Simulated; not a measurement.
# Si4La2, a composed functional: a self-consistent calculation at fixed positions

Program: an electronic-structure code (development build), plane waves with its own PAW datasets. The cell is strained, with displaced atoms. It was generated, and needn't be a real material.

## Input

Lengths are in Å, energies in eV and positions fractional. Keys for the starting density, mixing and convergence are left out.

```yaml
crystal:
  lattice:
    - [-0.037591, 4.358617, -0.035033]
    - [4.282646, -0.037591, 0.010727]
    - [2.1053, 2.216773, -6.914724]
  atoms:
    - { symbol: Si, position: [0.437729, 0.374342, 0.164157] }
    - { symbol: Si, position: [0.274509, 0.678016, 0.626212] }
    - { symbol: Si, position: [0.36171, 0.891303, 0.292968] }
    - { symbol: Si, position: [0.500478, 0.612709, 0.820839] }
    - { symbol: La, position: [0.072283, 0.918339, 0.99023] }
    - { symbol: La, position: [0.700892, 0.227519, 0.495938] }
kpoints:
  mp_grid: { grid: [4, 5, 3], shift: [0.0, 0.5, 0.5] }
magnetization:
  spin_polarized: false
scf:
  occupations: { method: methfessel_paxton, width: 0.0508 }
  lower_state_search: "off"
hamiltonian:
  pseudopotentials: { kind: paw }
  xc: { exchange: { rpbe: 0.48, pbe: 0.52 }, correlation: pbesol }
basis:
  ecutwfc: 420
```

## Result

- Free energy: -15088.7990 eV per cell, -2514.7998 eV per atom (its zero depends on the PAW datasets)
- Energy extrapolated to zero smearing: -15088.7988 eV per cell
- Valence electrons: 38
- k-points at the start of the run: 31
- Spin: not polarised

Electrons near each atom are the smooth valence density's integral over a sphere (radii in Å: Si 1.40, La 1.40). The spheres may overlap, only waves up to 11 Å⁻¹ are summed, and the values aren't ionic charges.

| Atom | Electrons |
|---|---|
| Si 1 | 3.74 |
| Si 2 | 3.88 |
| Si 3 | 3.81 |
| Si 4 | 3.92 |
| La 5 | 8.41 |
| La 6 | 8.37 |

Long-wave Fourier components of the smooth valence density, as its integral over the cell times exp(-iG·r), in electrons:

| h k l | d, Å | Re | Im |
|---|---|---|---|
| 0 0 1 | 6.902 | -0.10 | -0.32 |
| 1 0 1 | 4.175 | 5.86 | -6.08 |
| 1 0 0 | 4.136 | -2.15 | -1.38 |
| 0 1 0 | 4.095 | 3.95 | 0.01 |
| 0 1 1 | 4.084 | 0.31 | 5.19 |
| 0 0 2 | 3.451 | 6.75 | -0.09 |
| 1 0 2 | 3.190 | 3.55 | 3.66 |
| 0 1 -1 | 3.142 | 4.33 | 6.61 |
| 1 0 -1 | 3.139 | 4.64 | -5.89 |
| 0 1 2 | 3.127 | 3.73 | -1.35 |
| 1 -1 0 | 3.081 | -2.01 | -3.35 |
| 1 1 1 | 3.028 | 0.60 | 0.24 |
| 1 -1 1 | 2.829 | 5.61 | -2.18 |
| 1 -1 -1 | 2.798 | 8.19 | -2.93 |

This state isn't known to be the ground state.
